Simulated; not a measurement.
# Er4Sb8Ni4, a composed functional: a self-consistent calculation at fixed positions

Program: an electronic-structure code (development build), plane waves with its own PAW datasets. The cell is a known structure type with other elements put in, at an estimated volume. It was generated, and needn't be a real material.

## Input

Lengths are in Å, energies in eV and positions fractional. Keys for the starting density, mixing and convergence are left out.

```yaml
crystal:
  lattice:
    - [0.0, 9.227876, 0.0]
    - [4.503379, 0.0, 0.0]
    - [2.251689, 4.613938, -8.615421]
  atoms:
    - { symbol: Er, position: [0.70395, 0.20395, 0.5921] }
    - { symbol: Er, position: [0.29605, 0.79605, 0.4079] }
    - { symbol: Er, position: [0.26022, 0.0, 0.0] }
    - { symbol: Er, position: [0.73978, 0.0, 0.0] }
    - { symbol: Sb, position: [0.35258, 0.19582, 0.60836] }
    - { symbol: Sb, position: [0.03906, 0.19582, 0.60836] }
    - { symbol: Sb, position: [0.64742, 0.80418, 0.39164] }
    - { symbol: Sb, position: [0.96094, 0.80418, 0.39164] }
    - { symbol: Sb, position: [0.92037, 0.42037, 0.15926] }
    - { symbol: Sb, position: [0.07963, 0.57963, 0.84074] }
    - { symbol: Sb, position: [0.57696, 0.57696, 0.84608] }
    - { symbol: Sb, position: [0.42304, 0.42304, 0.15392] }
    - { symbol: Ni, position: [0.60116, 0.35219, 0.29562] }
    - { symbol: Ni, position: [0.10322, 0.35219, 0.29562] }
    - { symbol: Ni, position: [0.39884, 0.64781, 0.70438] }
    - { symbol: Ni, position: [0.89678, 0.64781, 0.70438] }
kpoints:
  mp_grid: { grid: [3, 4, 2], shift: [0.0, 0.0, 0.0] }
magnetization:
  spin_polarized: false
scf:
  occupations: { method: fermi_dirac, width: 0.0937 }
  lower_state_search: "off"
hamiltonian:
  pseudopotentials: { kind: paw }
  xc: { exchange: { b88: 0.58, rpw86: 0.42 }, correlation: pbesol }
basis:
  ecutwfc: 420
```

## Result

- Free energy: -124256.3403 eV per cell, -7766.0213 eV per atom (its zero depends on the PAW datasets)
- Energy extrapolated to zero smearing: -124255.2971 eV per cell
- Valence electrons: 280
- k-points at the start of the run: 14
- Spin: not polarised

Electrons near each atom are the smooth valence density's integral over a sphere (radii in Å: Er 1.40, Sb 1.40, Ni 1.38). The spheres may overlap, only waves up to 11 Å⁻¹ are summed, and the values aren't ionic charges.

| Atom | Electrons |
|---|---|
| Er 1 | 20.05 |
| Er 2 | 20.05 |
| Er 3 | 19.90 |
| Er 4 | 19.90 |
| Sb 5 | 13.28 |
| Sb 6 | 13.28 |
| Sb 7 | 13.28 |
| Sb 8 | 13.28 |
| Sb 9 | 13.20 |
| Sb 10 | 13.20 |
| Sb 11 | 13.33 |
| Sb 12 | 13.33 |
| Ni 13 | 17.72 |
| Ni 14 | 17.72 |
| Ni 15 | 17.72 |
| Ni 16 | 17.72 |

Long-wave Fourier components of the smooth valence density, as its integral over the cell times exp(-iG·r), in electrons:

| h k l | d, Å | Re | Im |
|---|---|---|---|
| 0 0 1 | 8.615 | -25.3 | 0.00 |
| 1 0 0 | 8.135 | -4.68 | 0.00 |
| 1 0 1 | 8.135 | -4.69 | 0.00 |
| 1 0 2 | 4.876 | 2.36 | 0.00 |
| 1 0 -1 | 4.876 | 2.36 | 0.00 |
| 2 0 1 | 4.614 | -34.6 | 0.00 |
| 0 1 1 | 4.357 | -17.3 | 0.00 |
| 0 1 0 | 4.357 | -17.3 | 0.00 |
| 0 0 2 | 4.308 | -11.6 | 0.00 |
| 2 0 0 | 4.067 | -7.55 | 0.00 |
| 2 0 2 | 4.067 | -7.55 | 0.00 |
| 1 1 1 | 4.047 | -11.8 | 0.00 |
| 1 -1 0 | 4.047 | -11.8 | 0.00 |
| 1 1 2 | 3.663 | 7.98 | 0.00 |

This state isn't known to be the ground state.
